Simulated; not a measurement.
# Os2H6, a composed functional: a self-consistent calculation at fixed positions

Program: an electronic-structure code (development build), plane waves with its own PAW datasets. The cell is a known structure type with other elements put in, at an estimated volume. It was generated, and needn't be a real material.

## Input

Lengths are in Å, energies in eV and positions fractional. Keys for the starting density, mixing and convergence are left out.

```yaml
crystal:
  lattice:
    - [2.21194298, 3.83119062, 0.0]
    - [-2.21194298, 3.83119062, 0.0]
    - [0.0, -2.55412641, 3.91209565]
  atoms:
    - { symbol: Os, position: [0.0, 0.0, 0.0] }
    - { symbol: Os, position: [0.5, 0.5, 0.5] }
    - { symbol: H, position: [0.878, 0.622, 0.75] }
    - { symbol: H, position: [0.25, 0.878, 0.75] }
    - { symbol: H, position: [0.622, 0.25, 0.75] }
    - { symbol: H, position: [0.122, 0.378, 0.25] }
    - { symbol: H, position: [0.75, 0.122, 0.25] }
    - { symbol: H, position: [0.378, 0.75, 0.25] }
kpoints:
  mp_grid: { grid: [5, 5, 5], shift: [0.0, 0.0, 0.5] }
magnetization:
  spin_polarized: false
scf:
  occupations: { method: cold, width: 0.0243 }
  lower_state_search: "off"
hamiltonian:
  pseudopotentials: { kind: paw }
  xc: { exchange: { b88: 0.11, rpbe: 0.89 }, correlation: pbe }
basis:
  ecutwfc: 420
```

## Result

- Free energy: -22892.0391 eV per cell, -2861.5049 eV per atom (its zero depends on the PAW datasets)
- Energy extrapolated to zero smearing: -22892.0389 eV per cell
- Valence electrons: 38
- k-points at the start of the run: 19
- Spin: not polarised

Electrons near each atom are the smooth valence density's integral over a sphere (radii in Å: Os 1.40, H 0.66). The spheres may overlap, only waves up to 11 Å⁻¹ are summed, and the values aren't ionic charges.

| Atom | Electrons |
|---|---|
| Os 1 | 14.98 |
| Os 2 | 14.98 |
| H 3 | 0.78 |
| H 4 | 0.78 |
| H 5 | 0.78 |
| H 6 | 0.78 |
| H 7 | 0.78 |
| H 8 | 0.78 |

Long-wave Fourier components of the smooth valence density, as its integral over the cell times exp(-iG·r), in electrons:

| h k l | d, Å | Re | Im |
|---|---|---|---|
| 0 1 -1 | 3.208 | 19.7 | 0.00 |
| 1 1 0 | 3.208 | 19.7 | 0.00 |
| 1 0 -1 | 3.208 | 19.7 | 0.00 |
| 0 1 1 | 2.329 | 12.7 | 0.00 |
| 1 1 -2 | 2.329 | 12.7 | 0.00 |
| 1 0 1 | 2.329 | 12.7 | 0.00 |
| 1 2 -1 | 2.212 | 10.7 | 0.00 |
| 1 -1 0 | 2.212 | 10.7 | 0.00 |
| 2 1 -1 | 2.212 | 10.7 | 0.00 |
| 0 0 2 | 1.956 | 7.30 | 0.00 |
| 1 2 0 | 1.925 | 1.99 | 0.00 |
| 1 2 -2 | 1.925 | -1.99 | 0.00 |
| 2 1 -2 | 1.925 | 1.99 | 0.00 |
| 1 -1 1 | 1.925 | 1.99 | 0.00 |

This state isn't known to be the ground state.
